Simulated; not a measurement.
# Sn2Zr6, PBE: a self-consistent calculation at fixed positions

Program: an electronic-structure code (development build), plane waves with its own PAW datasets. The cell is strained, with displaced atoms. It was generated, and needn't be a real material.

## Input

Lengths are in Å, energies in eV and positions fractional. Keys for the starting density, mixing and convergence are left out.

```yaml
crystal:
  lattice:
    - [5.738638, 0.039547, -0.029808]
    - [0.039547, 5.676697, 0.024312]
    - [-0.029808, 0.024312, 5.848516]
  atoms:
    - { symbol: Sn, position: [0.997825, 0.001436, 0.98569] }
    - { symbol: Sn, position: [0.501606, 0.497601, 0.51201] }
    - { symbol: Zr, position: [0.255772, 0.004735, 0.487139] }
    - { symbol: Zr, position: [0.505521, 0.748642, 0.003012] }
    - { symbol: Zr, position: [0.748688, 0.994447, 0.508112] }
    - { symbol: Zr, position: [0.502134, 0.250873, 0.003484] }
    - { symbol: Zr, position: [0.000305, 0.497136, 0.752464] }
    - { symbol: Zr, position: [0.00454, 0.498681, 0.250432] }
kpoints:
  mp_grid: { grid: [3, 3, 3], shift: [0.5, 0.5, 0.0] }
magnetization:
  spin_polarized: false
scf:
  occupations: { method: fermi_dirac }
  lower_state_search: "off"
hamiltonian:
  pseudopotentials: { kind: paw }
  xc: pbe
basis:
  ecutwfc: 420
```

## Result

- Free energy: -37154.2937 eV per cell, -4644.2867 eV per atom (its zero depends on the PAW datasets)
- Energy extrapolated to zero smearing: -37154.0995 eV per cell
- Valence electrons: 100
- k-points at the start of the run: 14
- Spin: not polarised

Electrons near each atom are the smooth valence density's integral over a sphere (radii in Å: Sn 1.40, Zr 1.40). The spheres may overlap, only waves up to 11 Å⁻¹ are summed, and the values aren't ionic charges.

| Atom | Electrons |
|---|---|
| Sn 1 | 12.35 |
| Sn 2 | 12.35 |
| Zr 3 | 10.02 |
| Zr 4 | 10.04 |
| Zr 5 | 10.03 |
| Zr 6 | 10.04 |
| Zr 7 | 10.01 |
| Zr 8 | 9.99 |

Long-wave Fourier components of the smooth valence density, as its integral over the cell times exp(-iG·r), in electrons:

| h k l | d, Å | Re | Im |
|---|---|---|---|
| 0 0 1 | 5.848 | 0.15 | 1.29 |
| 1 0 0 | 5.738 | -0.43 | 0.46 |
| 0 1 0 | 5.676 | -0.14 | -0.49 |
| 1 0 -1 | 4.117 | 6.12 | -0.10 |
| 0 1 1 | 4.091 | 4.23 | -0.07 |
| 1 0 1 | 4.075 | 3.53 | 0.90 |
| 1 1 0 | 4.064 | 3.51 | 0.14 |
| 0 1 -1 | 4.056 | 4.15 | 0.11 |
| 1 -1 0 | 4.008 | 4.88 | 0.41 |
| 1 1 -1 | 3.339 | 1.20 | -1.53 |
| 1 1 1 | 3.335 | -0.04 | 1.47 |
| 1 -1 -1 | 3.326 | 0.79 | -1.07 |
| 1 -1 1 | 3.285 | -0.77 | 1.87 |
| 0 0 2 | 2.924 | 27.4 | 0.30 |

This state isn't known to be the ground state.
